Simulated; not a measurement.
# MgSnNi2, r2SCAN: a self-consistent calculation at fixed positions

Program: an electronic-structure code (development build), plane waves with its own PAW datasets. The cell is strained, with displaced atoms. It was generated, and needn't be a real material.

## Input

Lengths are in Å, energies in eV and positions fractional. Keys for the starting density, mixing and convergence are left out.

```yaml
crystal:
  lattice:
    - [0.047335, 2.907502, 2.963857]
    - [3.045542, -0.012201, 3.023394]
    - [3.020837, 2.942334, 0.012503]
  atoms:
    - { symbol: Mg, position: [0.534901, 0.467609, 0.50819] }
    - { symbol: Sn, position: [0.024372, 0.01533, 0.967559] }
    - { symbol: Ni, position: [0.24405, 0.237051, 0.245905] }
    - { symbol: Ni, position: [0.717173, 0.752037, 0.767021] }
kpoints:
  mp_grid: { grid: [5, 5, 5], shift: [0.0, 0.0, 0.0] }
magnetization:
  spin_polarized: false
scf:
  occupations: { method: cold, width: 0.1092 }
  lower_state_search: "off"
hamiltonian:
  pseudopotentials: { kind: paw }
  xc: r2scan
basis:
  ecutwfc: 500
```

## Result

- Free energy: -19655.9791 eV per cell, -4913.9948 eV per atom (its zero depends on the PAW datasets)
- Energy extrapolated to zero smearing: -19655.9790 eV per cell
- Valence electrons: 60
- k-points at the start of the run: 63
- Spin: not polarised

Electrons near each atom are the smooth valence density's integral over a sphere (radii in Å: Mg 1.40, Sn 1.40, Ni 1.38). The spheres may overlap, only waves up to 11 Å⁻¹ are summed, and the values aren't ionic charges.

| Atom | Electrons |
|---|---|
| Mg 1 | 9.53 |
| Sn 2 | 12.74 |
| Ni 3 | 17.98 |
| Ni 4 | 18.00 |

Long-wave Fourier components of the smooth valence density, as the integral over the cell of the density times exp(-iG·r), in electrons:

| h k l | d, Å | Re | Im |
|---|---|---|---|
| 0 1 0 | 3.472 | 3.07 | -2.39 |
| 1 1 1 | 3.453 | 0.71 | 0.00 |
| 0 0 1 | 3.435 | 3.29 | 2.16 |
| 1 0 0 | 3.381 | -0.89 | -0.02 |
| 0 1 1 | 3.009 | -12.1 | 2.16 |
| 1 1 0 | 2.986 | -12.0 | -6.43 |
| 1 0 1 | 2.931 | -12.2 | -3.72 |
| 1 2 1 | 2.146 | 33.5 | 3.32 |
| 0 1 -1 | 2.109 | 32.9 | 1.48 |
| 1 1 2 | 2.108 | 33.1 | 1.81 |
| 1 0 -1 | 2.095 | 32.2 | 0.59 |
| 1 -1 0 | 2.091 | 32.4 | -0.83 |
| 2 1 1 | 2.075 | 32.0 | 2.36 |
| 1 2 2 | 1.822 | 1.92 | 0.13 |

This state isn't known to be the ground state. Spin polarisation was switched off, and a magnetic state may lie much lower.
